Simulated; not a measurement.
# Sr2O6NH3, LDA: a self-consistent calculation at fixed positions

Program: an electronic-structure code (development build), plane waves with its own PAW datasets. The cell is strained, with displaced atoms. It was generated, and needn't be a real material.

## Input

Lengths are in Å, energies in eV and positions fractional. Keys for the starting density, mixing and convergence are left out.

```yaml
crystal:
  lattice:
    - [3.26389, 5.732157, -0.011483]
    - [-3.281638, 5.742403, -5.0e-05]
    - [-0.006161, -0.003588, 3.549779]
  atoms:
    - { symbol: Sr, position: [0.673125, 0.666221, 0.003069] }
    - { symbol: Sr, position: [0.332253, 0.333019, 0.006491] }
    - { symbol: O, position: [0.998047, 0.189627, 0.000213] }
    - { symbol: O, position: [0.187373, 0.807225, 0.00551] }
    - { symbol: O, position: [0.807544, 0.001315, 0.004018] }
    - { symbol: "N", position: [0.998466, 0.997838, 0.00107] }
    - { symbol: O, position: [0.456901, 0.99562, 0.491138] }
    - { symbol: O, position: [5.2e-05, 0.547139, 0.506267] }
    - { symbol: O, position: [0.541868, 0.45863, 0.503493] }
    - { symbol: H, position: [0.309875, 0.001016, 0.499638] }
    - { symbol: H, position: [0.997332, 0.693105, 0.496196] }
    - { symbol: H, position: [0.695586, 0.30679, 0.508899] }
kpoints:
  mp_grid: { grid: [3, 3, 5], shift: [0.0, 0.0, 0.0] }
magnetization:
  spin_polarized: false
scf:
  occupations: { method: fermi_dirac, width: 0.0138 }
  lower_state_search: "off"
hamiltonian:
  pseudopotentials: { kind: paw }
  xc: lda
basis:
  ecutwfc: 420
```

## Result

- Free energy: -10645.3694 eV per cell, -887.1141 eV per atom (its zero depends on the PAW datasets)
- Energy extrapolated to zero smearing: -10645.3694 eV per cell
- Valence electrons: 64
- k-points at the start of the run: 23
- Spin: not polarised

Electrons near each atom are the smooth valence density's integral over a sphere (radii in Å: Sr 1.40, O 0.95, N 1.02, H 0.66). The spheres may overlap, only waves up to 11 Å⁻¹ are summed, and the values aren't ionic charges.

| Atom | Electrons |
|---|---|
| Sr 1 | 8.07 |
| Sr 2 | 8.06 |
| O 3 | 5.93 |
| O 4 | 5.98 |
| O 5 | 5.97 |
| N 6 | 6.75 |
| O 7 | 5.82 |
| O 8 | 5.82 |
| O 9 | 5.76 |
| H 10 | 1.09 |
| H 11 | 1.08 |
| H 12 | 0.97 |

Long-wave Fourier components of the smooth valence density, as its integral over the cell times exp(-iG·r), in electrons:

| h k l | d, Å | Re | Im |
|---|---|---|---|
| 1 1 0 | 5.737 | 0.74 | 0.40 |
| 0 1 0 | 5.693 | 0.90 | 0.38 |
| 1 0 0 | 5.678 | 1.25 | 0.28 |
| 0 0 1 | 3.550 | 12.2 | -0.61 |
| 1 2 0 | 3.307 | 7.25 | -1.46 |
| 2 1 0 | 3.298 | 7.71 | 1.12 |
| 1 -1 0 | 3.273 | 7.30 | -1.10 |
| 1 1 -1 | 3.021 | 9.79 | 0.21 |
| 1 1 1 | 3.016 | 9.92 | 0.48 |
| 1 0 -1 | 3.015 | 10.5 | -0.08 |
| 0 1 1 | 3.015 | 10.0 | -0.84 |
| 0 1 -1 | 3.010 | 9.89 | 0.32 |
| 1 0 1 | 3.005 | 9.99 | 0.56 |
| 2 2 0 | 2.869 | 8.21 | 0.37 |

This state isn't known to be the ground state.
